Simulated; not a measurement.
# Fe3O8ClPb4, r2SCAN: a self-consistent calculation at fixed positions

Program: an electronic-structure code (development build), plane waves with its own PAW datasets. The cell is strained, with displaced atoms. It was generated, and needn't be a real material.

## Input

Lengths are in Å, energies in eV and positions fractional. Keys for the starting density, mixing and convergence are left out.

```yaml
crystal:
  lattice:
    - [3.949809, 0.00574, -0.017138]
    - [0.00574, 3.942827, -0.018503]
    - [-0.067013, -0.072349, 15.094693]
  atoms:
    - { symbol: Fe, position: [0.015595, 0.001859, 0.50102] }
    - { symbol: O, position: [0.015779, 0.50265, 0.496201] }
    - { symbol: O, position: [0.488733, 0.994863, 0.498404] }
    - { symbol: Cl, position: [2.9e-05, 0.004279, 0.000693] }
    - { symbol: Pb, position: [0.497885, 0.498177, 0.116851] }
    - { symbol: Pb, position: [0.496576, 0.499966, 0.8799] }
    - { symbol: Pb, position: [0.486029, 0.508551, 0.380242] }
    - { symbol: Pb, position: [0.496448, 0.509534, 0.61879] }
    - { symbol: Fe, position: [0.008265, 0.014302, 0.242363] }
    - { symbol: Fe, position: [0.983367, 0.987152, 0.755654] }
    - { symbol: O, position: [0.01948, 0.006986, 0.36811] }
    - { symbol: O, position: [0.004646, 0.971309, 0.626758] }
    - { symbol: O, position: [0.992802, 0.497272, 0.21413] }
    - { symbol: O, position: [0.493013, 0.993382, 0.211489] }
    - { symbol: O, position: [0.98231, 0.495524, 0.787521] }
    - { symbol: O, position: [0.498994, 0.018497, 0.789278] }
kpoints:
  mp_grid: { grid: [5, 5, 2], shift: [0.0, 0.5, 0.5] }
magnetization:
  spin_polarized: false
scf:
  occupations: { method: fermi_dirac }
  lower_state_search: "off"
hamiltonian:
  pseudopotentials: { kind: paw }
  xc: r2scan
basis:
  ecutwfc: 500
```

## Result

- Free energy: -66769.0208 eV per cell, -4173.0638 eV per atom (its zero depends on the PAW datasets)
- Energy extrapolated to zero smearing: -66768.7894 eV per cell
- Valence electrons: 159
- k-points at the start of the run: 25
- Spin: not polarised

Electrons near each atom are the smooth valence density's integral over a sphere (radii in Å: Fe 1.40, O 0.95, Cl 1.28, Pb 1.40). The spheres may overlap, only waves up to 11 Å⁻¹ are summed, and the values aren't ionic charges.

| Atom | Electrons |
|---|---|
| Fe 1 | 16.45 |
| O 2 | 5.67 |
| O 3 | 5.68 |
| Cl 4 | 6.21 |
| Pb 5 | 11.85 |
| Pb 6 | 11.89 |
| Pb 7 | 11.74 |
| Pb 8 | 11.74 |
| Fe 9 | 15.97 |
| Fe 10 | 15.85 |
| O 11 | 5.62 |
| O 12 | 5.64 |
| O 13 | 5.64 |
| O 14 | 5.63 |
| O 15 | 5.64 |
| O 16 | 5.64 |

Long-wave Fourier components of the smooth valence density, as its integral over the cell times exp(-iG·r), in electrons:

| h k l | d, Å | Re | Im |
|---|---|---|---|
| 0 0 1 | 15.094 | -22.0 | -0.14 |
| 0 0 2 | 7.547 | -14.3 | -0.01 |
| 0 0 3 | 5.031 | -28.2 | -0.14 |
| 1 0 0 | 3.950 | 15.7 | -3.04 |
| 0 1 0 | 3.943 | 15.7 | 0.88 |
| 1 0 -1 | 3.829 | -11.0 | 3.51 |
| 0 1 -1 | 3.824 | -11.7 | -1.57 |
| 1 0 1 | 3.813 | -17.4 | 2.95 |
| 0 1 1 | 3.806 | -16.2 | -1.81 |
| 0 0 4 | 3.773 | 18.2 | -0.87 |
| 1 0 -2 | 3.512 | -11.9 | -2.78 |
| 0 1 -2 | 3.508 | -12.1 | 1.38 |
| 1 0 2 | 3.487 | -10.4 | -3.57 |
| 0 1 2 | 3.481 | -9.58 | -0.02 |

This state isn't known to be the ground state.
